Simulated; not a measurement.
# Ag2Sb2Ba2, PBE: a self-consistent calculation at fixed positions

Program: an electronic-structure code (development build), plane waves with its own PAW datasets. The cell is strained, with displaced atoms. It was generated, and needn't be a real material.

## Input

Lengths are in Å, energies in eV and positions fractional. Keys for the starting density, mixing and convergence are left out.

```yaml
crystal:
  lattice:
    - [2.437511, 4.220187, -0.010347]
    - [-2.45326, 4.229279, -0.008165]
    - [-0.004141, -0.020278, 9.240652]
  atoms:
    - { symbol: Ag, position: [0.983089, 0.009392, 0.999611] }
    - { symbol: Ag, position: [0.001407, 0.011925, 0.497949] }
    - { symbol: Sb, position: [0.363744, 0.31404, 0.743655] }
    - { symbol: Sb, position: [0.663126, 0.662781, 0.249094] }
    - { symbol: Ba, position: [0.34499, 0.307612, 0.252181] }
    - { symbol: Ba, position: [0.655086, 0.678063, 0.744978] }
kpoints:
  mp_grid: { grid: [4, 4, 2], shift: [0.0, 0.5, 0.5] }
magnetization:
  spin_polarized: false
scf:
  occupations: { method: gaussian, width: 0.0264 }
  lower_state_search: "off"
hamiltonian:
  pseudopotentials: { kind: paw }
  xc: pbe
basis:
  ecutwfc: 420
```

## Result

- Free energy: -40046.1820 eV per cell, -6674.3637 eV per atom (its zero depends on the PAW datasets)
- Energy extrapolated to zero smearing: -40046.1820 eV per cell
- Valence electrons: 88
- k-points at the start of the run: 16
- Spin: not polarised

Electrons near each atom are the smooth valence density's integral over a sphere (radii in Å: Ag 1.40, Sb 1.40, Ba 1.40). The spheres may overlap, only waves up to 11 Å⁻¹ are summed, and the values aren't ionic charges.

| Atom | Electrons |
|---|---|
| Ag 1 | 17.86 |
| Ag 2 | 17.88 |
| Sb 3 | 13.31 |
| Sb 4 | 13.30 |
| Ba 5 | 7.61 |
| Ba 6 | 7.62 |

Long-wave Fourier components of the smooth valence density, as the integral over the cell of the density times exp(-iG·r), in electrons:

| h k l | d, Å | Re | Im |
|---|---|---|---|
| 0 0 1 | 9.241 | -0.88 | -0.21 |
| 0 0 2 | 4.620 | -4.20 | -0.81 |
| 0 1 0 | 4.240 | 16.0 | -2.99 |
| 1 0 0 | 4.226 | 11.1 | 2.60 |
| 1 1 0 | 4.225 | 14.6 | -0.71 |
| 0 1 -1 | 3.856 | -9.57 | -0.22 |
| 0 1 1 | 3.851 | 10.1 | 1.42 |
| 1 1 -1 | 3.849 | 11.0 | 1.12 |
| 1 0 -1 | 3.848 | -8.64 | 3.58 |
| 1 0 1 | 3.839 | 9.23 | 0.39 |
| 1 1 1 | 3.836 | -10.4 | 2.01 |
| 0 1 -2 | 3.126 | 37.5 | -1.83 |
| 1 1 -2 | 3.125 | 37.8 | -1.19 |
| 1 0 -2 | 3.123 | 41.0 | -0.68 |

This state isn't known to be the ground state.
